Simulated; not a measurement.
# In2Tb2Au4, PBE: a self-consistent calculation at fixed positions

Program: an electronic-structure code (development build), plane waves with its own PAW datasets. The cell matches entry 1510429 of the Crystallography Open Database, at 0.979 times its volume per atom.

## Input

Lengths are in Å, energies in eV and positions fractional. Keys for the starting density, mixing and convergence are left out.

```yaml
crystal:
  lattice:
    - [3.43204079, 6.86408159, 3.43204079]
    - [3.43204079, 0.0, 3.43204079]
    - [-3.43204079, 0.0, 3.43204079]
  atoms:
    - { symbol: In, position: [0.0, 0.0, 0.0] }
    - { symbol: In, position: [0.5, 0.0, 0.5] }
    - { symbol: Tb, position: [0.0, 0.5, 0.5] }
    - { symbol: Tb, position: [0.5, 0.5, 0.0] }
    - { symbol: Au, position: [0.25, 0.25, 0.0] }
    - { symbol: Au, position: [0.75, 0.25, 0.5] }
    - { symbol: Au, position: [0.25, 0.75, 0.5] }
    - { symbol: Au, position: [0.75, 0.75, 0.0] }
kpoints:
  mp_grid: { grid: [3, 5, 4], shift: [0.0, 0.5, 0.0] }
magnetization:
  spin_polarized: true
scf:
  occupations: { method: fermi_dirac }
hamiltonian:
  pseudopotentials: { kind: paw }
  xc: pbe
basis:
  ecutwfc: 420
```

## Result

- Free energy: -83685.8064 eV per cell, -10460.7258 eV per atom (its zero depends on the PAW datasets)
- Energy extrapolated to zero smearing: -83685.5813 eV per cell
- Valence electrons: 140
- k-points at the start of the run: 24
- Spin: collinear
- Total spin moment of the cell: about 11.9 μB

Electrons near each atom are the smooth valence density's integral over a sphere (radii in Å: In 1.40, Tb 1.40, Au 1.40). The spheres may overlap, only waves up to 11 Å⁻¹ are summed, and the values aren't ionic charges. The spin moments are the program's own, from other spheres that don't overlap.

| Atom | Electrons | Spin moment, μB |
|---|---|---|
| In 1 | 11.51 | -0.01 |
| In 2 | 11.51 | -0.01 |
| Tb 3 | 16.85 | 5.85 |
| Tb 4 | 16.85 | 5.85 |
| Au 5 | 17.94 | 0.00 |
| Au 6 | 17.94 | 0.00 |
| Au 7 | 17.94 | 0.00 |
| Au 8 | 17.94 | 0.00 |

Long-wave Fourier components of the smooth valence density, as its integral over the cell times exp(-iG·r), in electrons:

| h k l | d, Å | Re | Im |
|---|---|---|---|
| 0 1 0 | 3.963 | -9.12 | 0.00 |
| 1 0 1 | 3.963 | -9.12 | 0.00 |
| 1 0 -1 | 3.963 | -9.12 | 0.00 |
| 2 1 0 | 3.963 | -9.11 | 0.00 |
| 2 0 0 | 3.432 | -10.0 | 0.00 |
| 1 1 1 | 3.432 | -10.0 | 0.00 |
| 1 1 -1 | 3.432 | -10.0 | 0.00 |
| 1 -1 1 | 2.427 | 68.5 | 0.00 |
| 1 -1 -1 | 2.427 | 68.5 | 0.00 |
| 3 1 1 | 2.427 | 68.5 | 0.00 |
| 3 1 -1 | 2.427 | 68.5 | 0.00 |
| 0 0 2 | 2.427 | 68.5 | 0.00 |
| 2 2 0 | 2.427 | 68.5 | 0.00 |
| 2 -1 0 | 2.070 | -5.98 | 0.00 |

This state isn't known to be the ground state. An open f shell has many self-consistent states, and a run often ends in a higher one.
